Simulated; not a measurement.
# U4Co4, PBE: a self-consistent calculation at fixed positions

Program: an electronic-structure code (development build), plane waves with its own PAW datasets. The cell matches entry 2310270 of the Crystallography Open Database, at 1.000 times its volume per atom.

## Input

Lengths are in Å, energies in eV and positions fractional. Keys for the starting density, mixing and convergence are left out.

```yaml
crystal:
  lattice:
    - [-3.17785, 3.17785, 3.17785]
    - [3.17785, -3.17785, 3.17785]
    - [3.17785, 3.17785, -3.17785]
  atoms:
    - { symbol: U, position: [0.0694, 0.0694, 0.0694] }
    - { symbol: U, position: [0.5, 0.0, 0.4306] }
    - { symbol: U, position: [0.4306, 0.5, 0.0] }
    - { symbol: U, position: [0.0, 0.4306, 0.5] }
    - { symbol: Co, position: [0.588, 0.588, 0.588] }
    - { symbol: Co, position: [0.5, 0.0, 0.912] }
    - { symbol: Co, position: [0.912, 0.5, 0.0] }
    - { symbol: Co, position: [0.0, 0.912, 0.5] }
kpoints:
  mp_grid: { grid: [4, 4, 4], shift: [0.5, 0.5, 0.5] }
magnetization:
  spin_polarized: false
scf:
  occupations: { method: methfessel_paxton, width: 0.1271 }
  lower_state_search: "off"
hamiltonian:
  pseudopotentials: { kind: paw }
  xc: pbe
basis:
  ecutwfc: 420
```

## Result

- Free energy: -76868.7666 eV per cell, -9608.5958 eV per atom (its zero depends on the PAW datasets)
- Energy extrapolated to zero smearing: -76868.7651 eV per cell
- Valence electrons: 124
- k-points at the start of the run: 7
- Spin: not polarised

Electrons near each atom are the smooth valence density's integral over a sphere (radii in Å: U 1.40, Co 1.39). The spheres may overlap, only waves up to 11 Å⁻¹ are summed, and the values aren't ionic charges.

| Atom | Electrons |
|---|---|
| U 1 | 11.40 |
| U 2 | 11.40 |
| U 3 | 11.40 |
| U 4 | 11.40 |
| Co 5 | 17.09 |
| Co 6 | 17.09 |
| Co 7 | 17.09 |
| Co 8 | 17.09 |

Long-wave Fourier components of the smooth valence density, as the integral over the cell of the density times exp(-iG·r), in electrons:

| h k l | d, Å | Re | Im |
|---|---|---|---|
| 0 0 1 | 4.494 | 0.00 | 7.80 |
| 0 1 0 | 4.494 | 0.00 | 7.80 |
| 0 1 -1 | 4.494 | 0.00 | -7.80 |
| 1 0 0 | 4.494 | 0.00 | 7.80 |
| 1 0 -1 | 4.494 | 0.00 | 7.80 |
| 1 -1 0 | 4.494 | 0.00 | -7.80 |
| 1 1 -1 | 3.178 | -22.5 | 0.00 |
| 1 -1 1 | 3.178 | -22.5 | 0.00 |
| 1 -1 -1 | 3.178 | -22.5 | 0.00 |
| 0 1 1 | 2.595 | -7.92 | -13.6 |
| 0 1 -2 | 2.595 | -7.92 | -13.6 |
| 0 2 -1 | 2.595 | 7.92 | -13.6 |
| 1 0 1 | 2.595 | -7.92 | -13.6 |
| 1 0 -2 | 2.595 | 7.92 | 13.6 |

This state isn't known to be the ground state. Spin polarisation was switched off, and a magnetic state may lie much lower.
